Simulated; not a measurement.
# Mo4S4Te4Ga, PBE: a self-consistent calculation at fixed positions

Program: an electronic-structure code (development build), plane waves with its own PAW datasets. The cell is a known structure type with other elements put in, at an estimated volume. It was generated, and needn't be a real material.

## Input

Lengths are in Å, energies in eV and positions fractional. Keys for the starting density, mixing and convergence are left out.

```yaml
crystal:
  lattice:
    - [0.0, 5.15518, 5.15518]
    - [5.15518, 0.0, 5.15518]
    - [5.15518, 5.15518, 0.0]
  atoms:
    - { symbol: Mo, position: [0.4025, 0.4025, 0.4025] }
    - { symbol: Mo, position: [0.7925, 0.4025, 0.4025] }
    - { symbol: Mo, position: [0.4025, 0.4025, 0.7925] }
    - { symbol: Mo, position: [0.4025, 0.7925, 0.4025] }
    - { symbol: S, position: [0.6338, 0.6338, 0.6338] }
    - { symbol: S, position: [0.0986, 0.6338, 0.6338] }
    - { symbol: S, position: [0.6338, 0.6338, 0.0986] }
    - { symbol: S, position: [0.6338, 0.0986, 0.6338] }
    - { symbol: Te, position: [0.1372, 0.1372, 0.1372] }
    - { symbol: Te, position: [0.5884, 0.1372, 0.1372] }
    - { symbol: Te, position: [0.1372, 0.1372, 0.5884] }
    - { symbol: Te, position: [0.1372, 0.5884, 0.1372] }
    - { symbol: Ga, position: [0.0, 0.0, 0.0] }
kpoints:
  mp_grid: { grid: [3, 3, 3], shift: [0.0, 0.0, 0.0] }
magnetization:
  spin_polarized: false
scf:
  occupations: { method: fermi_dirac }
  lower_state_search: "off"
hamiltonian:
  pseudopotentials: { kind: paw }
  xc: pbe
basis:
  ecutwfc: 420
```

## Result

- Free energy: -55141.3351 eV per cell, -4241.6412 eV per atom (its zero depends on the PAW datasets)
- Energy extrapolated to zero smearing: -55141.2103 eV per cell
- Valence electrons: 157
- k-points at the start of the run: 4
- Spin: not polarised

Electrons near each atom are the smooth valence density's integral over a sphere (radii in Å: Mo 1.40, S 1.32, Te 1.40, Ga 1.40). The spheres may overlap, only waves up to 11 Å⁻¹ are summed, and the values aren't ionic charges.

| Atom | Electrons |
|---|---|
| Mo 1 | 12.82 |
| Mo 2 | 12.82 |
| Mo 3 | 12.82 |
| Mo 4 | 12.82 |
| S 5 | 5.40 |
| S 6 | 5.40 |
| S 7 | 5.40 |
| S 8 | 5.40 |
| Te 9 | 14.34 |
| Te 10 | 14.34 |
| Te 11 | 14.34 |
| Te 12 | 14.34 |
| Ga 13 | 12.56 |

Long-wave Fourier components of the smooth valence density, as its integral over the cell times exp(-iG·r), in electrons:

| h k l | d, Å | Re | Im |
|---|---|---|---|
| 0 0 1 | 5.953 | -5.06 | -24.8 |
| 0 1 0 | 5.953 | -5.06 | -24.8 |
| 1 0 0 | 5.953 | -5.06 | -24.8 |
| 1 1 1 | 5.953 | -5.06 | 24.8 |
| 0 1 1 | 5.155 | 16.5 | 0.00 |
| 1 0 1 | 5.155 | 16.5 | 0.00 |
| 1 1 0 | 5.155 | 16.5 | 0.00 |
| 0 1 -1 | 3.645 | 15.3 | 0.00 |
| 1 0 -1 | 3.645 | 15.3 | 0.00 |
| 1 1 2 | 3.645 | 15.3 | 0.00 |
| 1 2 1 | 3.645 | 15.3 | 0.00 |
| 1 -1 0 | 3.645 | 15.3 | 0.00 |
| 2 1 1 | 3.645 | 15.3 | 0.00 |
| 0 1 2 | 3.109 | 4.93 | -18.5 |

This state isn't known to be the ground state.
